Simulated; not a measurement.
# Bi4S2, r2SCAN: a self-consistent calculation at fixed positions

Program: an electronic-structure code (development build), plane waves with its own PAW datasets. The cell is disordered. It was generated, and needn't be a real material.

## Input

Lengths are in Å, energies in eV and positions fractional. Keys for the starting density, mixing and convergence are left out.

```yaml
crystal:
  lattice:
    - [7.077817, 0.063894, -0.36457]
    - [1.558537, 5.485295, -0.009628]
    - [-0.127468, -0.388719, 6.780025]
  atoms:
    - { symbol: Bi, position: [0.376717, 0.792401, 0.315553] }
    - { symbol: Bi, position: [0.132609, 0.878683, 0.799449] }
    - { symbol: Bi, position: [0.819885, 0.037878, 0.257122] }
    - { symbol: Bi, position: [0.474361, 0.265616, 0.674726] }
    - { symbol: S, position: [0.215264, 0.339948, 0.093178] }
    - { symbol: S, position: [0.794968, 0.596527, 0.612459] }
kpoints:
  mp_grid: { grid: [3, 4, 3], shift: [0.0, 0.0, 0.0] }
magnetization:
  spin_polarized: false
scf:
  occupations: { method: fermi_dirac }
  lower_state_search: "off"
hamiltonian:
  pseudopotentials: { kind: paw }
  xc: r2scan
basis:
  ecutwfc: 500
```

## Result

- Free energy: -51450.6266 eV per cell, -8575.1044 eV per atom (its zero depends on the PAW datasets)
- Energy extrapolated to zero smearing: -51450.5414 eV per cell
- Valence electrons: 72
- k-points at the start of the run: 19
- Spin: not polarised

Electrons near each atom are the smooth valence density's integral over a sphere (radii in Å: Bi 1.40, S 1.32). The spheres may overlap, only waves up to 11 Å⁻¹ are summed, and the values aren't ionic charges.

| Atom | Electrons |
|---|---|
| Bi 1 | 12.52 |
| Bi 2 | 12.51 |
| Bi 3 | 12.52 |
| Bi 4 | 12.52 |
| S 5 | 4.93 |
| S 6 | 4.91 |

Long-wave Fourier components of the smooth valence density, as its integral over the cell times exp(-iG·r), in electrons:

| h k l | d, Å | Re | Im |
|---|---|---|---|
| 1 0 0 | 6.790 | -5.14 | -9.00 |
| 0 0 1 | 6.769 | -7.31 | -0.41 |
| 0 1 0 | 5.466 | 15.6 | 3.74 |
| 1 1 0 | 4.991 | 15.5 | 8.18 |
| 1 0 -1 | 4.933 | 2.99 | -6.08 |
| 1 0 1 | 4.666 | 17.1 | -5.57 |
| 0 1 -1 | 4.347 | -3.86 | 5.87 |
| 1 1 -1 | 4.182 | 6.62 | 3.14 |
| 0 1 1 | 4.164 | 7.54 | -8.81 |
| 1 1 1 | 3.870 | -5.65 | -0.39 |
| 1 -1 0 | 3.775 | -0.53 | -5.45 |
| 2 0 0 | 3.395 | -3.32 | 9.98 |
| 0 0 2 | 3.384 | -25.1 | -0.67 |
| 2 1 0 | 3.329 | -3.21 | -4.91 |

This state isn't known to be the ground state.
